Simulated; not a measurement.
# H2BaBi2, HSE06 with spin-orbit coupling: a self-consistent calculation at fixed positions

Program: an electronic-structure code (development build), plane waves with its own PAW datasets. The cell is a known structure type with other elements put in, then strained and with its atoms displaced. It was generated, and needn't be a real material.

## Input

Lengths are in Å, energies in eV and positions fractional. Keys for the starting density, mixing and convergence are left out.

```yaml
crystal:
  lattice:
    - [2.490531, 4.364798, 0.002143]
    - [-2.430537, 4.330161, -0.118362]
    - [0.130364, -0.072589, 5.362431]
  atoms:
    - { symbol: H, position: [0.3319, 0.331953, 0.125452] }
    - { symbol: H, position: [0.666699, 0.661145, 0.879232] }
    - { symbol: Ba, position: [0.00058, 0.001412, 0.997332] }
    - { symbol: Bi, position: [0.328471, 0.337021, 0.463137] }
    - { symbol: Bi, position: [0.66427, 0.669406, 0.537496] }
kpoints:
  mp_grid: { grid: [3, 3, 2], shift: [0, 0, 0] }
magnetization:
  noncollinear: true
  spin_orbit: true
scf:
  occupations: { method: methfessel_paxton, width: 0.1178 }
hamiltonian:
  pseudopotentials: { kind: paw_fr }
  xc: hse06
basis:
  ecutwfc: 420
```

## Result

The hybrid ran on the mesh above. Its free energy and density were then corrected to a 4×4×4 mesh, by adding the change that a PBE run showed between the two meshes.

- Free energy: -30809.0372 eV per cell, -6161.8074 eV per atom (its zero depends on the PAW datasets)
- Valence electrons: 42
- k-points at the start of the run: 10
- Spin: spinor wavefunctions, with every site's spin moment under 0.01 μB

Electrons near each atom are the smooth valence density's integral over a sphere (radii in Å: H 0.66, Ba 1.40, Bi 1.40). The spheres may overlap, only waves up to 11 Å⁻¹ are summed, and the values aren't ionic charges.

| Atom | Electrons |
|---|---|
| H 1 | 0.65 |
| H 2 | 0.64 |
| Ba 3 | 7.34 |
| Bi 4 | 13.09 |
| Bi 5 | 13.08 |

Long-wave Fourier components of the smooth valence density, as its integral over the cell times exp(-iG·r), in electrons:

| h k l | d, Å | Re | Im |
|---|---|---|---|
| 0 0 1 | 5.356 | -15.2 | 0.14 |
| 1 1 0 | 4.346 | -6.10 | -0.13 |
| 1 0 0 | 4.307 | -5.86 | -0.26 |
| 0 1 0 | 4.252 | -6.07 | 0.15 |
| 0 1 -1 | 3.425 | 16.9 | -0.32 |
| 1 1 -1 | 3.421 | 8.03 | -0.16 |
| 1 0 1 | 3.406 | 7.78 | 0.18 |
| 1 1 1 | 3.330 | 16.4 | 0.02 |
| 1 0 -1 | 3.309 | 16.1 | 0.22 |
| 0 1 1 | 3.243 | 7.40 | -0.09 |
| 0 0 2 | 2.678 | 15.3 | 0.04 |
| 2 1 0 | 2.513 | 16.2 | 0.33 |
| 1 2 0 | 2.480 | 15.9 | -0.21 |
| 1 -1 0 | 2.458 | 15.7 | 0.52 |

This state isn't known to be the ground state.
